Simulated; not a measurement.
# Nb4Pt4Si4, r2SCAN: a self-consistent calculation at fixed positions

Program: an electronic-structure code (development build), plane waves with its own PAW datasets. The cell matches entry 1522281 of the Crystallography Open Database, at 1.036 times its volume per atom.

## Input

Lengths are in Å, energies in eV and positions fractional. Keys for the starting density, mixing and convergence are left out.

```yaml
crystal:
  lattice:
    - [6.487994, 0.0, 0.0]
    - [0.0, 3.862841, 0.0]
    - [0.0, 0.0, 7.444344]
  atoms:
    - { symbol: Nb, position: [0.0264, 0.25, 0.1687] }
    - { symbol: Nb, position: [0.4736, 0.75, 0.6687] }
    - { symbol: Nb, position: [0.5264, 0.25, 0.3313] }
    - { symbol: Nb, position: [0.9736, 0.75, 0.8313] }
    - { symbol: Pt, position: [0.1506, 0.25, 0.5637] }
    - { symbol: Pt, position: [0.3494, 0.75, 0.0637] }
    - { symbol: Pt, position: [0.6506, 0.25, 0.9363] }
    - { symbol: Pt, position: [0.8494, 0.75, 0.4363] }
    - { symbol: Si, position: [0.7706, 0.25, 0.6308] }
    - { symbol: Si, position: [0.7294, 0.75, 0.1308] }
    - { symbol: Si, position: [0.2706, 0.25, 0.8692] }
    - { symbol: Si, position: [0.2294, 0.75, 0.3692] }
kpoints:
  mp_grid: { grid: [3, 5, 3], shift: [0.5, 0.5, 0.0] }
magnetization:
  spin_polarized: false
scf:
  occupations: { method: fermi_dirac }
  lower_state_search: "off"
hamiltonian:
  pseudopotentials: { kind: paw }
  xc: r2scan
basis:
  ecutwfc: 500
```

## Result

- Free energy: -70968.2305 eV per cell, -5914.0192 eV per atom (its zero depends on the PAW datasets)
- Energy extrapolated to zero smearing: -70968.1222 eV per cell
- Valence electrons: 140
- k-points at the start of the run: 12
- Spin: not polarised

Electrons near each atom are the smooth valence density's integral over a sphere (radii in Å: Nb 1.40, Pt 1.40, Si 1.40). The spheres may overlap, only waves up to 11 Å⁻¹ are summed, and the values aren't ionic charges.

| Atom | Electrons |
|---|---|
| Nb 1 | 11.25 |
| Nb 2 | 11.25 |
| Nb 3 | 11.25 |
| Nb 4 | 11.25 |
| Pt 5 | 17.34 |
| Pt 6 | 17.34 |
| Pt 7 | 17.34 |
| Pt 8 | 17.34 |
| Si 9 | 3.96 |
| Si 10 | 3.96 |
| Si 11 | 3.96 |
| Si 12 | 3.96 |

Long-wave Fourier components of the smooth valence density, as its integral over the cell times exp(-iG·r), in electrons:

| h k l | d, Å | Re | Im |
|---|---|---|---|
| 1 0 1 | 4.891 | -13.3 | 0.00 |
| 1 0 -1 | 4.891 | -13.3 | 0.00 |
| 0 0 2 | 3.722 | 18.1 | 0.00 |
| 0 1 1 | 3.429 | -3.62 | 0.00 |
| 0 1 -1 | 3.429 | 3.62 | 0.00 |
| 2 0 0 | 3.244 | 7.79 | 0.00 |
| 1 0 2 | 3.229 | -26.0 | 0.00 |
| 1 0 -2 | 3.229 | 26.0 | 0.00 |
| 1 1 1 | 3.031 | 27.6 | 0.00 |
| 1 1 -1 | 3.031 | 27.6 | 0.00 |
| 1 -1 1 | 3.031 | -27.6 | 0.00 |
| 1 -1 -1 | 3.031 | -27.6 | 0.00 |
| 2 0 1 | 2.974 | 7.62 | 0.00 |
| 2 0 -1 | 2.974 | -7.62 | 0.00 |

This state isn't known to be the ground state.
